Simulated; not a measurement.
# LaH, LDA: a self-consistent calculation at fixed positions

Program: an electronic-structure code (development build), plane waves with its own PAW datasets. The cell is a known structure type with other elements put in, then strained and with its atoms displaced. It was generated, and needn't be a real material.

## Input

Lengths are in Å, energies in eV and positions fractional. Keys for the starting density, mixing and convergence are left out.

```yaml
crystal:
  lattice:
    - [3.3965, -0.02874, -0.029677]
    - [-0.02874, 3.503312, 0.003763]
    - [-0.029677, 0.003763, 3.475275]
  atoms:
    - { symbol: La, position: [0.302961, 0.51166, 0.504046] }
    - { symbol: H, position: [0.00626, 0.005419, 0.041924] }
kpoints:
  mp_grid: { grid: [5, 5, 5], shift: [0.5, 0.5, 0.5] }
magnetization:
  spin_polarized: false
scf:
  occupations: { method: fermi_dirac, width: 0.0279 }
  lower_state_search: "off"
hamiltonian:
  pseudopotentials: { kind: paw }
  xc: lda
basis:
  ecutwfc: 420
```

## Result

- Free energy: -6091.6159 eV per cell, -3045.8079 eV per atom (its zero depends on the PAW datasets)
- Energy extrapolated to zero smearing: -6091.6124 eV per cell
- Valence electrons: 12
- k-points at the start of the run: 63
- Spin: not polarised

Electrons near each atom are the smooth valence density's integral over a sphere (radii in Å: La 1.40, H 0.66). The spheres may overlap, only waves up to 11 Å⁻¹ are summed, and the values aren't ionic charges.

| Atom | Electrons |
|---|---|
| La 1 | 8.31 |
| H 2 | 0.56 |

Long-wave Fourier components of the smooth valence density, as its integral over the cell times exp(-iG·r), in electrons:

| h k l | d, Å | Re | Im |
|---|---|---|---|
| 0 1 0 | 3.503 | -4.28 | 0.34 |
| 0 0 1 | 3.475 | -4.25 | -0.09 |
| 1 0 0 | 3.396 | -0.78 | -4.60 |
| 0 1 1 | 2.469 | 3.23 | -0.45 |
| 0 1 -1 | 2.465 | 3.24 | 0.01 |
| 1 -1 0 | 2.459 | 1.24 | 2.53 |
| 1 0 -1 | 2.450 | 1.34 | 2.60 |
| 1 1 0 | 2.418 | 1.55 | 2.28 |
| 1 0 1 | 2.408 | 1.38 | 2.17 |
| 1 -1 -1 | 2.020 | 0.04 | -1.31 |
| 1 1 -1 | 1.995 | -0.13 | -1.21 |
| 1 -1 1 | 1.994 | -0.04 | -1.43 |
| 1 1 1 | 1.975 | -0.22 | -1.33 |
| 0 2 0 | 1.752 | 1.08 | -0.14 |

This state isn't known to be the ground state.
